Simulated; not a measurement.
# Na3Au3Sb2, r2SCAN: a self-consistent calculation at fixed positions

Program: an electronic-structure code (development build), plane waves with its own PAW datasets. The cell is a known structure type with other elements put in, at an estimated volume. It was generated, and needn't be a real material.

## Input

Lengths are in Å, energies in eV and positions fractional. Keys for the starting density, mixing and convergence are left out.

```yaml
crystal:
  lattice:
    - [5.796269, 0.0, 0.0]
    - [-2.898135, 5.019721, 0.0]
    - [-2.898135, 1.67324, 6.708382]
  atoms:
    - { symbol: Na, position: [0.5, 0.5, 0.5] }
    - { symbol: Au, position: [0.5, 0.0, 0.0] }
    - { symbol: Au, position: [0.0, 0.5, 0.0] }
    - { symbol: Au, position: [0.5, 0.5, 0.0] }
    - { symbol: Sb, position: [0.2423, 0.7577, 0.7269] }
    - { symbol: Sb, position: [0.7577, 0.2423, 0.2731] }
    - { symbol: Na, position: [0.0807, 0.9193, 0.2421] }
    - { symbol: Na, position: [0.9193, 0.0807, 0.7579] }
kpoints:
  mp_grid: { grid: [4, 4, 3], shift: [0.5, 0.5, 0.0] }
magnetization:
  spin_polarized: false
scf:
  occupations: { method: fermi_dirac }
  lower_state_search: "off"
hamiltonian:
  pseudopotentials: { kind: paw }
  xc: r2scan
basis:
  ecutwfc: 500
```

## Result

- Free energy: -56956.7883 eV per cell, -7119.5985 eV per atom (its zero depends on the PAW datasets)
- Energy extrapolated to zero smearing: -56956.7837 eV per cell
- Valence electrons: 114
- k-points at the start of the run: 16
- Spin: not polarised

Electrons near each atom are the smooth valence density's integral over a sphere (radii in Å: Na 1.40, Au 1.40, Sb 1.40). The spheres may overlap, only waves up to 11 Å⁻¹ are summed, and the values aren't ionic charges.

| Atom | Electrons |
|---|---|
| Na 1 | 8.13 |
| Au 2 | 18.11 |
| Au 3 | 18.11 |
| Au 4 | 18.11 |
| Sb 5 | 13.51 |
| Sb 6 | 13.51 |
| Na 7 | 8.23 |
| Na 8 | 8.23 |

Long-wave Fourier components of the smooth valence density, as its integral over the cell times exp(-iG·r), in electrons:

| h k l | d, Å | Re | Im |
|---|---|---|---|
| 0 0 1 | 6.708 | 40.1 | 0.00 |
| 0 1 0 | 4.870 | -8.67 | 0.00 |
| 1 0 0 | 4.870 | -8.67 | 0.00 |
| 1 -1 -1 | 4.870 | -8.68 | 0.00 |
| 1 0 -1 | 4.492 | -22.7 | 0.00 |
| 0 1 1 | 4.492 | -22.7 | 0.00 |
| 1 -1 0 | 4.492 | -22.7 | 0.00 |
| 1 0 1 | 3.554 | 7.27 | 0.00 |
| 0 1 -1 | 3.554 | 7.27 | 0.00 |
| 1 -1 -2 | 3.554 | 7.25 | 0.00 |
| 0 0 2 | 3.354 | 12.9 | 0.00 |
| 0 1 2 | 3.140 | -25.4 | 0.00 |
| 1 0 -2 | 3.140 | -25.4 | 0.00 |
| 1 -1 1 | 3.140 | -25.4 | 0.00 |

This state isn't known to be the ground state.
